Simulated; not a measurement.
# Se4Sb2As2, PBE: a self-consistent calculation at fixed positions

Program: an electronic-structure code (development build), plane waves with its own PAW datasets. The cell is a known structure type with other elements put in, at an estimated volume. It was generated, and needn't be a real material.

## Input

Lengths are in Å, energies in eV and positions fractional. Keys for the starting density, mixing and convergence are left out.

```yaml
crystal:
  lattice:
    - [4.065366, 0.0, 0.0]
    - [0.0, 4.37659, 0.0]
    - [0.0, 0.0, 11.670907]
  atoms:
    - { symbol: Se, position: [0.0, 0.5, 0.272] }
    - { symbol: Se, position: [0.5, 0.5, 0.772] }
    - { symbol: Se, position: [0.0, 0.5, 0.728] }
    - { symbol: Se, position: [0.5, 0.5, 0.228] }
    - { symbol: Sb, position: [0.0, 0.0, 0.0] }
    - { symbol: Sb, position: [0.5, 0.0, 0.5] }
    - { symbol: As, position: [0.5, 0.5, 0.0] }
    - { symbol: As, position: [0.0, 0.5, 0.5] }
kpoints:
  mp_grid: { grid: [5, 4, 2], shift: [0.0, 0.5, 0.5] }
magnetization:
  spin_polarized: false
scf:
  occupations: { method: gaussian, width: 0.0544 }
  lower_state_search: "off"
hamiltonian:
  pseudopotentials: { kind: paw }
  xc: pbe
basis:
  ecutwfc: 420
```

## Result

- Free energy: -44549.9841 eV per cell, -5568.7480 eV per atom (its zero depends on the PAW datasets)
- Energy extrapolated to zero smearing: -44549.9720 eV per cell
- Valence electrons: 124
- k-points at the start of the run: 6
- Spin: not polarised

Electrons near each atom are the smooth valence density's integral over a sphere (radii in Å: Se 1.40, Sb 1.40, As 1.40). The spheres may overlap, only waves up to 11 Å⁻¹ are summed, and the values aren't ionic charges.

| Atom | Electrons |
|---|---|
| Se 1 | 15.62 |
| Se 2 | 15.62 |
| Se 3 | 15.62 |
| Se 4 | 15.62 |
| Sb 5 | 12.88 |
| Sb 6 | 12.88 |
| As 7 | 13.84 |
| As 8 | 13.84 |

Long-wave Fourier components of the smooth valence density, as its integral over the cell times exp(-iG·r), in electrons:

| h k l | d, Å | Re | Im |
|---|---|---|---|
| 0 0 2 | 5.835 | -2.80 | 0.00 |
| 0 1 0 | 4.377 | -53.5 | 0.00 |
| 1 0 1 | 3.839 | -8.68 | 0.00 |
| 1 0 -1 | 3.839 | -8.68 | 0.00 |
| 0 1 2 | 3.501 | 43.3 | 0.00 |
| 0 1 -2 | 3.501 | 43.3 | 0.00 |
| 0 0 4 | 2.918 | 73.1 | 0.00 |
| 1 1 1 | 2.886 | 42.4 | 0.00 |
| 1 1 -1 | 2.886 | 42.4 | 0.00 |
| 1 -1 1 | 2.886 | 42.4 | 0.00 |
| 1 -1 -1 | 2.886 | 42.4 | 0.00 |
| 1 0 3 | 2.811 | 14.4 | 0.00 |
| 1 0 -3 | 2.811 | 14.4 | 0.00 |
| 0 1 4 | 2.428 | -34.3 | 0.00 |

This state isn't known to be the ground state.
